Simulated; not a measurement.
# O2Te2, a composed functional: a self-consistent calculation at fixed positions

Program: an electronic-structure code (development build), plane waves with its own PAW datasets. The cell is a known structure type with other elements put in, at an estimated volume. It was generated, and needn't be a real material.

## Input

Lengths are in Å, energies in eV and positions fractional. Keys for the starting density, mixing and convergence are left out.

```yaml
crystal:
  lattice:
    - [2.119094, 3.670373, 0.0]
    - [-2.119094, 3.670373, 0.0]
    - [0.0, 0.0, 6.872989]
  atoms:
    - { symbol: O, position: [0.33333, 0.33334, 0.0] }
    - { symbol: O, position: [0.66666, 0.66667, 0.5] }
    - { symbol: Te, position: [0.33333, 0.33334, 0.385] }
    - { symbol: Te, position: [0.66666, 0.66667, 0.885] }
kpoints:
  mp_grid: { grid: [5, 5, 3], shift: [0.0, 0.0, 0.0] }
magnetization:
  spin_polarized: false
scf:
  occupations: { method: fermi_dirac, width: 0.1273 }
  lower_state_search: "off"
hamiltonian:
  pseudopotentials: { kind: paw }
  xc:
    exchange: { pbe: { weight: 1.0, kappa: 0.811, mu: 0.2758 } }
    correlation: lda
basis:
  ecutwfc: 420
```

## Result

- Free energy: -15330.1061 eV per cell, -3832.5265 eV per atom (its zero depends on the PAW datasets)
- Energy extrapolated to zero smearing: -15330.0459 eV per cell
- Valence electrons: 44
- k-points at the start of the run: 10
- Spin: not polarised

Electrons near each atom are the smooth valence density's integral over a sphere (radii in Å: O 0.95, Te 1.40). The spheres may overlap, only waves up to 11 Å⁻¹ are summed, and the values aren't ionic charges.

| Atom | Electrons |
|---|---|
| O 1 | 5.38 |
| O 2 | 5.38 |
| Te 3 | 13.68 |
| Te 4 | 13.68 |

Long-wave Fourier components of the smooth valence density, as its integral over the cell times exp(-iG·r), in electrons:

| h k l | d, Å | Re | Im |
|---|---|---|---|
| 0 1 0 | 3.670 | -15.8 | 0.00 |
| 1 0 0 | 3.670 | -15.8 | 0.00 |
| 1 1 0 | 3.670 | -15.8 | 0.00 |
| 0 0 2 | 3.437 | 12.2 | 20.4 |
| 0 1 1 | 3.238 | -11.3 | 4.77 |
| 0 1 -1 | 3.238 | 11.3 | 4.77 |
| 1 0 1 | 3.238 | -11.3 | 4.77 |
| 1 0 -1 | 3.238 | 11.3 | 4.77 |
| 1 1 1 | 3.238 | 11.3 | -4.77 |
| 1 1 -1 | 3.238 | -11.3 | -4.77 |
| 0 1 2 | 2.509 | -4.80 | -7.83 |
| 0 1 -2 | 2.509 | -4.80 | 7.83 |
| 1 0 2 | 2.509 | -4.80 | -7.83 |
| 1 0 -2 | 2.509 | -4.80 | 7.83 |

This state isn't known to be the ground state.
